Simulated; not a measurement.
# FeSnRu2, PBEsol +U: a self-consistent calculation at fixed positions

Program: an electronic-structure code (development build), plane waves with its own PAW datasets. The cell matches entry 1523355 of the Crystallography Open Database, at 1.001 times its volume per atom.

## Input

Lengths are in Å, energies in eV and positions fractional. Keys for the starting density, mixing and convergence are left out.

```yaml
crystal:
  lattice:
    - [0.0, 3.10224119, 3.10224119]
    - [3.10224119, 0.0, 3.10224119]
    - [3.10224119, 3.10224119, 0.0]
  atoms:
    - { symbol: Fe, position: [0.0, 0.0, 0.0], spin: 4, spin_axis: [1.0, 0.0, 0.0] }
    - { symbol: Sn, position: [0.5, 0.5, 0.5] }
    - { symbol: Ru, position: [0.25, 0.25, 0.25], spin: 2, spin_axis: [-0.5, 0.86602, 0.0] }
    - { symbol: Ru, position: [0.75, 0.75, 0.75], spin: 2, spin_axis: [-0.49999, -0.86603, 0.0] }
kpoints:
  mp_grid: { grid: [5, 5, 5], shift: [0.0, 0.0, 0.0] }
magnetization:
  noncollinear: true
  spin_orbit: false
scf:
  occupations: { method: fermi_dirac }
hamiltonian:
  pseudopotentials: { kind: paw }
  xc: pbesol
  hubbard:
    projectors: all-electron-ortho-atomic
    sites: [{ species: Fe, l: d, u_eff: 4.27 }]
basis:
  ecutwfc: 420
```

## Result

- Free energy: -22029.4012 eV per cell, -5507.3503 eV per atom (its zero depends on the PAW datasets)
- Energy extrapolated to zero smearing: -22029.3642 eV per cell
- Valence electrons: 62
- k-points at the start of the run: 125
- Spin: spinor wavefunctions
- Total spin moment of the cell: about (4.3, 0.0, 0.0) μB

Electrons near each atom are the smooth valence density's integral over a sphere (radii in Å: Fe 1.40, Sn 1.40, Ru 1.40). The spheres may overlap, only waves up to 11 Å⁻¹ are summed, and the values aren't ionic charges. The spin moments are the program's own, under a smooth weight round each atom that overlaps its neighbours', so an atom can show some of a neighbour's spin and they needn't add up to the total.

| Atom | Electrons | Spin moment (x, y, z), μB |
|---|---|---|
| Fe 1 | 15.54 | 3.23, 0.00, 0.00 |
| Sn 2 | 12.69 | 0.01, 0.00, 0.00 |
| Ru 3 | 15.24 | 0.39, 0.00, 0.00 |
| Ru 4 | 15.24 | 0.39, 0.00, 0.00 |

Eigenvalues of the Hubbard occupation matrices (spin and orbital together):

- Fe 1 3d: 0.06 0.06 0.46 0.46 0.46 0.98 0.98 0.98 1.00 1.00

Long-wave Fourier components of the smooth valence density, as its integral over the cell times exp(-iG·r), in electrons:

| h k l | d, Å | Re | Im |
|---|---|---|---|
| 0 0 1 | 3.582 | 3.05 | 0.00 |
| 0 1 0 | 3.582 | 3.05 | 0.00 |
| 1 0 0 | 3.582 | 3.05 | 0.00 |
| 1 1 1 | 3.582 | 3.05 | 0.00 |
| 0 1 -1 | 2.194 | 28.3 | 0.00 |
| 1 0 -1 | 2.194 | 28.3 | 0.00 |
| 1 1 2 | 2.194 | 28.3 | 0.00 |
| 1 2 1 | 2.194 | 28.3 | 0.00 |
| 1 -1 0 | 2.194 | 28.3 | 0.00 |
| 2 1 1 | 2.194 | 28.3 | 0.00 |
| 0 1 2 | 1.871 | 3.06 | 0.00 |
| 0 2 1 | 1.871 | 3.06 | 0.00 |
| 1 0 2 | 1.871 | 3.06 | 0.00 |
| 1 1 -1 | 1.871 | 3.06 | 0.00 |

This state isn't known to be the ground state.
